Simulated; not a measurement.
# KCa2Li2Si2, PBE: a self-consistent calculation at fixed positions

Program: an electronic-structure code (development build), plane waves with its own PAW datasets. The cell is a known structure type with other elements put in, at an estimated volume. It was generated, and needn't be a real material.

## Input

Lengths are in Å, energies in eV and positions fractional. Keys for the starting density, mixing and convergence are left out.

```yaml
crystal:
  lattice:
    - [2.387872, 4.135911, 0.0]
    - [-2.387872, 4.135911, 0.0]
    - [-2.387872, 1.378633, 9.0591]
  atoms:
    - { symbol: K, position: [0.0, 0.0, 0.0] }
    - { symbol: Ca, position: [0.86439, 0.27122, 0.59317] }
    - { symbol: Ca, position: [0.13561, 0.72878, 0.40683] }
    - { symbol: Li, position: [0.42941, 0.14118, 0.28823] }
    - { symbol: Li, position: [0.57059, 0.85882, 0.71177] }
    - { symbol: Si, position: [0.7579, 0.4842, 0.2737] }
    - { symbol: Si, position: [0.2421, 0.5158, 0.7263] }
kpoints:
  mp_grid: { grid: [5, 5, 2], shift: [0.0, 0.0, 0.5] }
magnetization:
  spin_polarized: false
scf:
  occupations: { method: cold, width: 0.1062 }
  lower_state_search: "off"
hamiltonian:
  pseudopotentials: { kind: paw }
  xc: pbe
basis:
  ecutwfc: 420
```

## Result

- Free energy: -6853.0921 eV per cell, -979.0132 eV per atom (its zero depends on the PAW datasets)
- Energy extrapolated to zero smearing: -6853.0896 eV per cell
- Valence electrons: 43
- k-points at the start of the run: 15
- Spin: not polarised

Electrons near each atom are the smooth valence density's integral over a sphere (radii in Å: K 1.40, Ca 1.40, Li 1.40, Si 1.40). The spheres may overlap, only waves up to 11 Å⁻¹ are summed, and the values aren't ionic charges.

| Atom | Electrons |
|---|---|
| K 1 | 7.82 |
| Ca 2 | 8.56 |
| Ca 3 | 8.56 |
| Li 4 | 2.70 |
| Li 5 | 2.70 |
| Si 6 | 3.14 |
| Si 7 | 3.14 |

Long-wave Fourier components of the smooth valence density, as its integral over the cell times exp(-iG·r), in electrons:

| h k l | d, Å | Re | Im |
|---|---|---|---|
| 0 0 1 | 9.059 | -9.45 | 0.00 |
| 0 0 2 | 4.530 | 3.62 | 0.00 |
| 0 1 1 | 4.089 | 11.8 | 0.00 |
| 1 0 0 | 4.089 | 11.8 | 0.00 |
| 1 1 0 | 4.089 | 11.8 | 0.00 |
| 1 1 1 | 3.957 | 2.97 | 0.00 |
| 1 0 -1 | 3.957 | 2.97 | 0.00 |
| 0 1 0 | 3.957 | 2.98 | 0.00 |
| 0 1 2 | 3.533 | -4.03 | 0.00 |
| 1 0 1 | 3.533 | -4.04 | 0.00 |
| 1 1 -1 | 3.533 | -4.04 | 0.00 |
| 1 1 2 | 3.291 | 3.32 | 0.00 |
| 1 0 -2 | 3.291 | 3.32 | 0.00 |
| 0 1 -1 | 3.291 | 3.31 | 0.00 |

This state isn't known to be the ground state.
